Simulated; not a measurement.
# Hf, CAM-B3LYP: a self-consistent calculation at fixed positions

Program: an electronic-structure code (development build), plane waves with its own PAW datasets. The system is an isolated atom, molecule or cluster in a periodic box.

## Input

Lengths are in Å, energies in eV and positions fractional. Keys for the starting density, mixing and convergence are left out.

```yaml
crystal:
  lattice:
    - [9.639698, 0.0, 0.0]
    - [0.0, 9.639698, 0.0]
    - [0.0, 0.0, 9.639698]
  atoms:
    - { symbol: Hf, position: [0.5, 0.5, 0.5], spin: 2.0 }
kpoints:
  mp_grid: { grid: [1, 1, 1], shift: [0, 0, 0] }
magnetization:
  spin_polarized: true
scf:
  occupations: { method: gaussian, width: 0.0378 }
hamiltonian:
  pseudopotentials: { kind: paw }
  xc: cam_b3lyp
basis:
  ecutwfc: 420
```

## Result

- Free energy: -15742.3225 eV per cell, -15742.3225 eV per atom (its zero depends on the PAW datasets)
- Valence electrons: 26
- k-points at the start of the run: 1
- Spin: collinear
- Total spin moment of the cell: about 2.0 μB

Electrons near each atom are the smooth valence density's integral over a sphere (radii in Å: Hf 1.40). The spheres may overlap, only waves up to 11 Å⁻¹ are summed, and the values aren't ionic charges. The spin moments are the program's own, from other spheres that don't overlap.

| Atom | Electrons | Spin moment, μB |
|---|---|---|
| Hf 1 | 23.71 | 2.00 |

Long-wave Fourier components of the smooth valence density, as its integral over the cell times exp(-iG·r), in electrons:

| h k l | d, Å | Re | Im |
|---|---|---|---|
| 0 0 1 | 9.640 | -24.7 | 0.00 |
| 0 1 0 | 9.640 | -24.7 | 0.00 |
| 1 0 0 | 9.640 | -24.7 | 0.00 |
| 0 1 1 | 6.816 | 23.5 | 0.00 |
| 0 1 -1 | 6.816 | 23.5 | 0.00 |
| 1 0 1 | 6.816 | 23.5 | 0.00 |
| 1 0 -1 | 6.816 | 23.5 | 0.00 |
| 1 1 0 | 6.816 | 23.5 | 0.00 |
| 1 -1 0 | 6.816 | 23.5 | 0.00 |
| 1 1 1 | 5.566 | -22.5 | 0.00 |
| 1 1 -1 | 5.566 | -22.5 | 0.00 |
| 1 -1 1 | 5.566 | -22.5 | 0.00 |
| 1 -1 -1 | 5.566 | -22.5 | 0.00 |
| 0 0 2 | 4.820 | 21.7 | 0.00 |

This state isn't known to be the ground state.
